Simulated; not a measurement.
# Ta2O6Ag2, a composed functional: a self-consistent calculation at fixed positions

Program: an electronic-structure code (development build), plane waves with its own PAW datasets. The cell matches entry 8103400 of the Crystallography Open Database, at 0.999 times its volume per atom.

## Input

Lengths are in Å, energies in eV and positions fractional. Keys for the starting density, mixing and convergence are left out.

```yaml
crystal:
  lattice:
    - [5.527043, 0.0, 0.0]
    - [-2.763521, 4.786564, 0.0]
    - [0.0, -3.19104, 4.571096]
  atoms:
    - { symbol: Ta, position: [0.0, 0.0, 0.0] }
    - { symbol: Ta, position: [0.5, 0.0, 0.5] }
    - { symbol: O, position: [0.8108, 0.5117, 0.753] }
    - { symbol: O, position: [0.2413, 0.0521, 0.753] }
    - { symbol: O, position: [0.7009, 0.9422, 0.753] }
    - { symbol: O, position: [0.7413, 0.9422, 0.253] }
    - { symbol: O, position: [0.2009, 0.5117, 0.253] }
    - { symbol: O, position: [0.3108, 0.0521, 0.253] }
    - { symbol: Ag, position: [0.2492, 0.4984, 0.7476] }
    - { symbol: Ag, position: [0.7492, 0.4984, 0.2476] }
kpoints:
  mp_grid: { grid: [2, 3, 2], shift: [0, 0, 0] }
magnetization:
  spin_polarized: false
scf:
  occupations: { method: gaussian, width: 0.0249 }
hamiltonian:
  pseudopotentials: { kind: paw }
  xc:
    exchange: pbe
    correlation: pbe
    exx: [{ coeff: 0.348, omega: 0.89 }, { coeff: 0.076 }]
basis:
  ecutwfc: 420
```

## Result

The hybrid ran on the mesh above. Its free energy and density were then corrected to a 4×5×4 mesh, by adding the change that a PBE run showed between the two meshes.

- Free energy: -38461.0634 eV per cell, -3846.1063 eV per atom (its zero depends on the PAW datasets)
- Valence electrons: 100
- k-points at the start of the run: 8
- Spin: not polarised

Electrons near each atom are the smooth valence density's integral over a sphere (radii in Å: Ta 1.40, O 0.95, Ag 1.40). The spheres may overlap, only waves up to 11 Å⁻¹ are summed, and the values aren't ionic charges.

| Atom | Electrons |
|---|---|
| Ta 1 | 11.81 |
| Ta 2 | 11.81 |
| O 3 | 5.82 |
| O 4 | 5.81 |
| O 5 | 5.81 |
| O 6 | 5.81 |
| O 7 | 5.82 |
| O 8 | 5.81 |
| Ag 9 | 17.87 |
| Ag 10 | 17.87 |

Long-wave Fourier components of the smooth valence density, as its integral over the cell times exp(-iG·r), in electrons:

| h k l | d, Å | Re | Im |
|---|---|---|---|
| 0 1 0 | 3.925 | -4.22 | 0.83 |
| 1 0 -1 | 3.925 | -4.21 | -0.83 |
| 1 -1 1 | 3.925 | -4.21 | 0.83 |
| 0 1 -2 | 2.787 | 28.1 | -1.75 |
| 1 -1 -1 | 2.787 | 28.1 | -1.75 |
| 1 0 1 | 2.787 | 28.1 | 1.75 |
| 1 -2 1 | 2.764 | 26.0 | 0.00 |
| 1 1 -1 | 2.764 | 26.0 | 0.00 |
| 2 -1 0 | 2.764 | 26.0 | 0.00 |
| 1 1 0 | 2.365 | -9.75 | 0.20 |
| 1 1 -2 | 2.365 | 9.75 | 0.20 |
| 1 -2 0 | 2.365 | 9.75 | 0.20 |
| 1 -2 2 | 2.365 | -9.75 | 0.20 |
| 2 -1 1 | 2.365 | 9.75 | -0.20 |

This state isn't known to be the ground state.
